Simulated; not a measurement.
# Sr2Ir4, r2SCAN: a self-consistent calculation at fixed positions

Program: an electronic-structure code (development build), plane waves with its own PAW datasets. The cell matches entry 1523825 of the Crystallography Open Database, at 0.985 times its volume per atom.

## Input

Lengths are in Å, energies in eV and positions fractional. Keys for the starting density, mixing and convergence are left out.

```yaml
crystal:
  lattice:
    - [0.0, 3.904254, 3.904254]
    - [3.904254, 0.0, 3.904254]
    - [3.904254, 3.904254, 0.0]
  atoms:
    - { symbol: Sr, position: [0.0, 0.0, 0.0] }
    - { symbol: Sr, position: [0.25, 0.25, 0.25] }
    - { symbol: Ir, position: [0.625, 0.625, 0.625] }
    - { symbol: Ir, position: [0.125, 0.625, 0.625] }
    - { symbol: Ir, position: [0.625, 0.625, 0.125] }
    - { symbol: Ir, position: [0.625, 0.125, 0.625] }
kpoints:
  mp_grid: { grid: [4, 4, 4], shift: [0.0, 0.0, 0.0] }
magnetization:
  spin_polarized: false
scf:
  occupations: { method: fermi_dirac }
  lower_state_search: "off"
hamiltonian:
  pseudopotentials: { kind: paw }
  xc: r2scan
basis:
  ecutwfc: 500
```

## Result

- Free energy: -54907.0050 eV per cell, -9151.1675 eV per atom (its zero depends on the PAW datasets)
- Energy extrapolated to zero smearing: -54906.9187 eV per cell
- Valence electrons: 88
- k-points at the start of the run: 8
- Spin: not polarised

Electrons near each atom are the smooth valence density's integral over a sphere (radii in Å: Sr 1.40, Ir 1.40). The spheres may overlap, only waves up to 11 Å⁻¹ are summed, and the values aren't ionic charges.

| Atom | Electrons |
|---|---|
| Sr 1 | 8.18 |
| Sr 2 | 8.18 |
| Ir 3 | 15.95 |
| Ir 4 | 15.95 |
| Ir 5 | 15.95 |
| Ir 6 | 15.95 |

Long-wave Fourier components of the smooth valence density, as its integral over the cell times exp(-iG·r), in electrons:

| h k l | d, Å | Re | Im |
|---|---|---|---|
| 0 0 1 | 4.508 | -12.0 | 12.0 |
| 0 1 0 | 4.508 | -12.0 | 12.0 |
| 1 0 0 | 4.508 | -12.0 | 12.0 |
| 1 1 1 | 4.508 | -12.0 | -12.0 |
| 0 1 -1 | 2.761 | 8.09 | 0.00 |
| 1 0 -1 | 2.761 | 8.09 | 0.00 |
| 1 1 2 | 2.761 | 8.09 | 0.00 |
| 1 2 1 | 2.761 | 8.09 | 0.00 |
| 1 -1 0 | 2.761 | 8.09 | 0.00 |
| 2 1 1 | 2.761 | 8.09 | 0.00 |
| 0 1 2 | 2.354 | 13.8 | 13.8 |
| 0 2 1 | 2.354 | 13.8 | 13.8 |
| 1 0 2 | 2.354 | 13.8 | 13.8 |
| 1 1 -1 | 2.354 | 13.8 | -13.8 |

This state isn't known to be the ground state.
